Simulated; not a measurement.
# B2Fe2Ho, a composed functional: a self-consistent calculation at fixed positions

Program: an electronic-structure code (development build), plane waves with its own PAW datasets. The cell matches entry 1510689 of the Crystallography Open Database, at 0.982 times its volume per atom.

## Input

Lengths are in Å, energies in eV and positions fractional. Keys for the starting density, mixing and convergence are left out.

```yaml
crystal:
  lattice:
    - [0.0, 3.505952, 0.0]
    - [3.505952, 0.0, 0.0]
    - [1.752976, 1.752976, -4.684378]
  atoms:
    - { symbol: B, position: [0.375, 0.375, 0.25] }
    - { symbol: B, position: [0.625, 0.625, 0.75] }
    - { symbol: Fe, position: [0.75, 0.25, 0.5] }
    - { symbol: Fe, position: [0.25, 0.75, 0.5] }
    - { symbol: Ho, position: [0.0, 0.0, 0.0] }
kpoints:
  mp_grid: { grid: [6, 6, 4], shift: [0.0, 0.0, 0.0] }
magnetization:
  spin_polarized: false
scf:
  occupations: { method: tetrahedron }
  lower_state_search: "off"
hamiltonian:
  pseudopotentials: { kind: paw }
  xc: { exchange: b88, correlation: none }
basis:
  ecutwfc: 420
```

## Result

- Free energy: -20455.2154 eV per cell, -4091.0431 eV per atom (its zero depends on the PAW datasets)
- Valence electrons: 59
- k-points at the start of the run: 47
- Spin: not polarised

Electrons near each atom are the smooth valence density's integral over a sphere (radii in Å: B 1.15, Fe 1.40, Ho 1.40). The spheres may overlap, only waves up to 11 Å⁻¹ are summed, and the values aren't ionic charges.

| Atom | Electrons |
|---|---|
| B 1 | 2.97 |
| B 2 | 2.97 |
| Fe 3 | 16.40 |
| Fe 4 | 16.40 |
| Ho 5 | 19.13 |

Long-wave Fourier components of the smooth valence density, as its integral over the cell times exp(-iG·r), in electrons:

| h k l | d, Å | Re | Im |
|---|---|---|---|
| 0 0 1 | 4.684 | -10.5 | 0.00 |
| 0 1 0 | 3.284 | 12.1 | 0.00 |
| 0 1 1 | 3.284 | 12.1 | 0.00 |
| 1 0 0 | 3.284 | 12.1 | 0.00 |
| 1 0 1 | 3.284 | 12.1 | 0.00 |
| 1 1 1 | 2.479 | -6.55 | 0.00 |
| 1 -1 0 | 2.479 | -6.55 | 0.00 |
| 0 0 2 | 2.342 | 28.5 | 0.00 |
| 0 1 2 | 2.332 | 12.3 | 0.00 |
| 0 1 -1 | 2.332 | 12.3 | 0.00 |
| 1 0 2 | 2.332 | 12.3 | 0.00 |
| 1 0 -1 | 2.332 | 12.3 | 0.00 |
| 1 1 0 | 2.191 | 28.6 | 0.00 |
| 1 1 2 | 2.191 | 28.6 | 0.00 |

This state isn't known to be the ground state.
